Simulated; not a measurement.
# YbNi2, PBE: a self-consistent calculation at fixed positions

Program: an electronic-structure code (development build), plane waves with its own PAW datasets. The cell is a crystal's, with a point defect. It was generated, and needn't be a real material.

## Input

Lengths are in Å, energies in eV and positions fractional. Keys for the starting density, mixing and convergence are left out.

```yaml
crystal:
  lattice:
    - [-0.055248, 3.219736, 3.234176]
    - [3.279992, -0.072318, 3.251246]
    - [3.144181, 3.100995, 0.063492]
  atoms:
    - { symbol: Yb, position: [0.48086, 0.500087, 0.500728] }
    - { symbol: Ni, position: [0.267237, 0.261835, 0.226518] }
    - { symbol: Ni, position: [0.755389, 0.74872, 0.75012] }
kpoints:
  mp_grid: { grid: [5, 5, 5], shift: [0.0, 0.5, 0.5] }
magnetization:
  spin_polarized: false
scf:
  occupations: { method: fermi_dirac }
  lower_state_search: "off"
hamiltonian:
  pseudopotentials: { kind: paw }
  xc: pbe
basis:
  ecutwfc: 420
```

## Result

- Free energy: -25472.4431 eV per cell, -8490.8144 eV per atom (its zero depends on the PAW datasets)
- Energy extrapolated to zero smearing: -25472.3197 eV per cell
- Valence electrons: 60
- k-points at the start of the run: 63
- Spin: not polarised

Electrons near each atom are the smooth valence density's integral over a sphere (radii in Å: Yb 1.40, Ni 1.38). The spheres may overlap, only waves up to 11 Å⁻¹ are summed, and the values aren't ionic charges.

| Atom | Electrons |
|---|---|
| Yb 1 | 22.13 |
| Ni 2 | 17.29 |
| Ni 3 | 17.27 |

Long-wave Fourier components of the smooth valence density, as its integral over the cell times exp(-iG·r), in electrons:

| h k l | d, Å | Re | Im |
|---|---|---|---|
| 0 1 0 | 3.798 | -19.7 | 0.05 |
| 1 0 0 | 3.772 | -19.4 | -2.13 |
| 1 1 1 | 3.687 | -17.9 | -2.10 |
| 0 0 1 | 3.590 | -15.7 | 0.25 |
| 0 1 1 | 3.235 | -11.0 | -1.22 |
| 1 1 0 | 3.210 | -10.9 | 4.97 |
| 1 0 1 | 3.192 | -11.1 | 1.91 |
| 1 -1 0 | 2.343 | 37.3 | 0.77 |
| 1 2 1 | 2.308 | 36.9 | 0.06 |
| 2 1 1 | 2.281 | 36.2 | 0.78 |
| 1 0 -1 | 2.250 | 35.8 | -1.64 |
| 0 1 -1 | 2.246 | 36.0 | -2.38 |
| 1 1 2 | 2.207 | 35.6 | 2.41 |
| 0 2 1 | 1.991 | -11.6 | 0.08 |

This state isn't known to be the ground state.
